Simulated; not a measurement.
# SMn4, ωPBEh: a self-consistent calculation at fixed positions

Program: an electronic-structure code (development build), plane waves with its own PAW datasets. The cell is a known structure type with other elements put in, at an estimated volume. It was generated, and needn't be a real material.

## Input

Lengths are in Å, energies in eV and positions fractional. Keys for the starting density, mixing and convergence are left out.

```yaml
crystal:
  lattice:
    - [4.202644, 0.0, 0.0]
    - [0.0, 4.202644, 0.0]
    - [0.0, 0.0, 4.202644]
  atoms:
    - { symbol: S, position: [0.0, 0.0, 0.0] }
    - { symbol: Mn, position: [0.5, 0.5, 0.5] }
    - { symbol: Mn, position: [0.0, 0.5, 0.5] }
    - { symbol: Mn, position: [0.5, 0.0, 0.5] }
    - { symbol: Mn, position: [0.5, 0.5, 0.0] }
kpoints:
  mp_grid: { grid: [3, 3, 3], shift: [0, 0, 0] }
magnetization:
  spin_polarized: false
scf:
  occupations: { method: fermi_dirac }
hamiltonian:
  pseudopotentials: { kind: paw }
  xc: wpbeh
basis:
  ecutwfc: 420
```

## Result

The hybrid ran on the mesh above. Its free energy and density were then corrected to a 4×4×4 mesh, by adding the change that a PBE run showed between the two meshes.

- Free energy: -16483.8327 eV per cell, -3296.7665 eV per atom (its zero depends on the PAW datasets)
- Valence electrons: 66
- k-points at the start of the run: 4
- Spin: not polarised

Electrons near each atom are the smooth valence density's integral over a sphere (radii in Å: S 1.32, Mn 1.40). The spheres may overlap, only waves up to 11 Å⁻¹ are summed, and the values aren't ionic charges.

| Atom | Electrons |
|---|---|
| S 1 | 5.09 |
| Mn 2 | 16.31 |
| Mn 3 | 14.76 |
| Mn 4 | 14.76 |
| Mn 5 | 14.76 |

Long-wave Fourier components of the smooth valence density, as its integral over the cell times exp(-iG·r), in electrons:

| h k l | d, Å | Re | Im |
|---|---|---|---|
| 0 0 1 | 4.203 | -20.7 | 0.00 |
| 0 1 0 | 4.203 | -20.7 | 0.00 |
| 1 0 0 | 4.203 | -20.7 | 0.00 |
| 0 1 1 | 2.972 | 2.67 | 0.00 |
| 0 1 -1 | 2.972 | 2.67 | 0.00 |
| 1 0 1 | 2.972 | 2.67 | 0.00 |
| 1 0 -1 | 2.972 | 2.67 | 0.00 |
| 1 1 0 | 2.972 | 2.67 | 0.00 |
| 1 -1 0 | 2.972 | 2.67 | 0.00 |
| 1 1 1 | 2.426 | 19.5 | 0.00 |
| 1 1 -1 | 2.426 | 19.5 | 0.00 |
| 1 -1 1 | 2.426 | 19.5 | 0.00 |
| 1 -1 -1 | 2.426 | 19.5 | 0.00 |
| 0 0 2 | 2.101 | 32.5 | 0.00 |

This state isn't known to be the ground state.
